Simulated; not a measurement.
# Ge2Ba2Tl2, PBE: a self-consistent calculation at fixed positions

Program: an electronic-structure code (development build), plane waves with its own PAW datasets. The cell is a known structure type with other elements put in, at an estimated volume. It was generated, and needn't be a real material.

## Input

Lengths are in Å, energies in eV and positions fractional. Keys for the starting density, mixing and convergence are left out.

```yaml
crystal:
  lattice:
    - [2.425012, 4.20024, 0.0]
    - [-2.425012, 4.20024, 0.0]
    - [0.0, 0.0, 10.159348]
  atoms:
    - { symbol: Ge, position: [0.3333, 0.3334, 0.25] }
    - { symbol: Ge, position: [0.6666, 0.6667, 0.75] }
    - { symbol: Ba, position: [0.0, 0.0, 0.0] }
    - { symbol: Ba, position: [0.0, 0.0, 0.5] }
    - { symbol: Tl, position: [0.3333, 0.3334, 0.75] }
    - { symbol: Tl, position: [0.6666, 0.6667, 0.25] }
kpoints:
  mp_grid: { grid: [4, 4, 2], shift: [0.0, 0.0, 0.5] }
magnetization:
  spin_polarized: false
scf:
  occupations: { method: fermi_dirac }
  lower_state_search: "off"
hamiltonian:
  pseudopotentials: { kind: paw }
  xc: pbe
basis:
  ecutwfc: 420
```

## Result

- Free energy: -43379.5442 eV per cell, -7229.9240 eV per atom (its zero depends on the PAW datasets)
- Energy extrapolated to zero smearing: -43379.4818 eV per cell
- Valence electrons: 74
- k-points at the start of the run: 7
- Spin: not polarised

Electrons near each atom are the smooth valence density's integral over a sphere (radii in Å: Ge 1.40, Ba 1.40, Tl 1.40). The spheres may overlap, only waves up to 11 Å⁻¹ are summed, and the values aren't ionic charges.

| Atom | Electrons |
|---|---|
| Ge 1 | 12.77 |
| Ge 2 | 12.77 |
| Ba 3 | 7.35 |
| Ba 4 | 7.35 |
| Tl 5 | 11.31 |
| Tl 6 | 11.31 |

Long-wave Fourier components of the smooth valence density, as its integral over the cell times exp(-iG·r), in electrons:

| h k l | d, Å | Re | Im |
|---|---|---|---|
| 0 0 2 | 5.080 | -31.6 | 0.00 |
| 0 1 0 | 4.200 | -9.77 | 0.01 |
| 1 0 0 | 4.200 | -9.77 | -0.01 |
| 1 1 0 | 4.200 | -9.76 | 0.00 |
| 0 1 1 | 3.882 | -4.00 | 0.00 |
| 0 1 -1 | 3.882 | 4.00 | 0.00 |
| 1 0 1 | 3.882 | -4.00 | 0.00 |
| 1 0 -1 | 3.882 | 4.00 | 0.00 |
| 1 1 1 | 3.882 | 4.01 | 0.00 |
| 1 1 -1 | 3.882 | -4.01 | 0.00 |
| 0 1 2 | 3.237 | 25.3 | -0.01 |
| 0 1 -2 | 3.237 | 25.3 | -0.01 |
| 1 0 2 | 3.237 | 25.3 | 0.01 |
| 1 0 -2 | 3.237 | 25.3 | 0.01 |

This state isn't known to be the ground state.
